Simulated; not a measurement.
# Ga2Ge2Li2, PBE: a self-consistent calculation at fixed positions

Program: an electronic-structure code (development build), plane waves with its own PAW datasets. The cell is strained, with displaced atoms. It was generated, and needn't be a real material.

## Input

Lengths are in Å, energies in eV and positions fractional. Keys for the starting density, mixing and convergence are left out.

```yaml
crystal:
  lattice:
    - [4.110431, 0.000414, -0.01026]
    - [-2.054857, 3.590141, -0.039811]
    - [-0.01667, -0.084309, 6.743285]
  atoms:
    - { symbol: Ga, position: [0.328193, 0.677073, 0.061923] }
    - { symbol: Ga, position: [0.642982, 0.342005, 0.500279] }
    - { symbol: Ge, position: [0.288454, 0.669733, 0.446675] }
    - { symbol: Ge, position: [0.665987, 0.280567, 0.960587] }
    - { symbol: Li, position: [0.059462, 0.035827, 0.241666] }
    - { symbol: Li, position: [0.976619, 0.958184, 0.749929] }
kpoints:
  mp_grid: { grid: [5, 5, 3], shift: [0.0, 0.0, 0.5] }
magnetization:
  spin_polarized: false
scf:
  occupations: { method: fermi_dirac }
  lower_state_search: "off"
hamiltonian:
  pseudopotentials: { kind: paw }
  xc: pbe
basis:
  ecutwfc: 420
```

## Result

- Free energy: -16566.0274 eV per cell, -2761.0046 eV per atom (its zero depends on the PAW datasets)
- Energy extrapolated to zero smearing: -16566.0064 eV per cell
- Valence electrons: 60
- k-points at the start of the run: 38
- Spin: not polarised

Electrons near each atom are the smooth valence density's integral over a sphere (radii in Å: Ga 1.40, Ge 1.40, Li 1.40). The spheres may overlap, only waves up to 11 Å⁻¹ are summed, and the values aren't ionic charges.

| Atom | Electrons |
|---|---|
| Ga 1 | 12.29 |
| Ga 2 | 12.23 |
| Ge 3 | 13.23 |
| Ge 4 | 13.10 |
| Li 5 | 2.92 |
| Li 6 | 2.63 |

Long-wave Fourier components of the smooth valence density, as the integral over the cell of the density times exp(-iG·r), in electrons:

| h k l | d, Å | Re | Im |
|---|---|---|---|
| 0 0 1 | 6.742 | -0.40 | -5.56 |
| 0 1 0 | 3.590 | -13.1 | -0.49 |
| 1 0 0 | 3.567 | -14.9 | -2.61 |
| 1 -1 0 | 3.567 | -20.7 | -1.69 |
| 0 0 2 | 3.371 | 29.7 | 4.31 |
| 0 1 -1 | 3.202 | -3.50 | -4.92 |
| 1 0 -1 | 3.175 | 8.72 | 1.29 |
| 1 -1 1 | 3.163 | 4.36 | 5.73 |
| 1 -1 -1 | 3.142 | -8.99 | 0.46 |
| 0 1 1 | 3.136 | 11.6 | 0.42 |
| 1 0 1 | 3.131 | -10.2 | 3.86 |
| 0 1 -2 | 2.489 | -19.2 | -2.19 |
| 1 0 -2 | 2.471 | -12.9 | 2.40 |
| 1 -1 2 | 2.460 | -16.0 | -6.77 |

This state isn't known to be the ground state.
